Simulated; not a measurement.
# SeRb2Cl6, a composed functional: a self-consistent calculation at fixed positions

Program: an electronic-structure code (development build), plane waves with its own PAW datasets. The cell is a known structure type with other elements put in, at an estimated volume. It was generated, and needn't be a real material.

## Input

Lengths are in Å, energies in eV and positions fractional. Keys for the starting density, mixing and convergence are left out.

```yaml
crystal:
  lattice:
    - [0.0, 5.241715, 5.241715]
    - [5.241715, 0.0, 5.241715]
    - [5.241715, 5.241715, 0.0]
  atoms:
    - { symbol: Se, position: [0.0, 0.0, 0.0] }
    - { symbol: Rb, position: [0.25, 0.25, 0.25] }
    - { symbol: Rb, position: [0.75, 0.75, 0.75] }
    - { symbol: Cl, position: [0.755, 0.245, 0.245] }
    - { symbol: Cl, position: [0.245, 0.755, 0.245] }
    - { symbol: Cl, position: [0.245, 0.755, 0.755] }
    - { symbol: Cl, position: [0.755, 0.245, 0.755] }
    - { symbol: Cl, position: [0.245, 0.245, 0.755] }
    - { symbol: Cl, position: [0.755, 0.755, 0.245] }
kpoints:
  mp_grid: { grid: [3, 3, 3], shift: [0.0, 0.0, 0.0] }
magnetization:
  spin_polarized: false
scf:
  occupations: { method: fermi_dirac }
  lower_state_search: "off"
hamiltonian:
  pseudopotentials: { kind: paw }
  xc: { exchange: r2scan, correlation: pbesol }
basis:
  ecutwfc: 500
```

## Result

- Free energy: -18583.4711 eV per cell, -2064.8301 eV per atom (its zero depends on the PAW datasets)
- Energy extrapolated to zero smearing: -18583.4711 eV per cell
- Valence electrons: 76
- k-points at the start of the run: 4
- Spin: not polarised

Electrons near each atom are the smooth valence density's integral over a sphere (radii in Å: Se 1.40, Rb 1.40, Cl 1.28). The spheres may overlap, only waves up to 11 Å⁻¹ are summed, and the values aren't ionic charges.

| Atom | Electrons |
|---|---|
| Se 1 | 14.42 |
| Rb 2 | 7.43 |
| Rb 3 | 7.43 |
| Cl 4 | 6.13 |
| Cl 5 | 6.13 |
| Cl 6 | 6.13 |
| Cl 7 | 6.13 |
| Cl 8 | 6.13 |
| Cl 9 | 6.13 |

Long-wave Fourier components of the smooth valence density, as its integral over the cell times exp(-iG·r), in electrons:

| h k l | d, Å | Re | Im |
|---|---|---|---|
| 0 1 0 | 6.053 | 15.2 | 0.00 |
| 1 0 0 | 6.053 | 15.2 | 0.00 |
| 1 1 1 | 6.053 | 15.2 | 0.00 |
| 0 0 1 | 6.053 | 15.2 | 0.00 |
| 0 1 1 | 5.242 | 11.5 | 0.00 |
| 1 0 1 | 5.242 | 11.5 | 0.00 |
| 1 1 0 | 5.242 | 11.5 | 0.00 |
| 1 1 2 | 3.707 | 13.2 | 0.00 |
| 1 2 1 | 3.707 | 13.2 | 0.00 |
| 1 -1 0 | 3.707 | 13.2 | 0.00 |
| 2 1 1 | 3.707 | 13.2 | 0.00 |
| 0 1 -1 | 3.707 | 13.2 | 0.00 |
| 1 0 -1 | 3.707 | 13.2 | 0.00 |
| 0 1 2 | 3.161 | 10.7 | 0.00 |

This state isn't known to be the ground state.
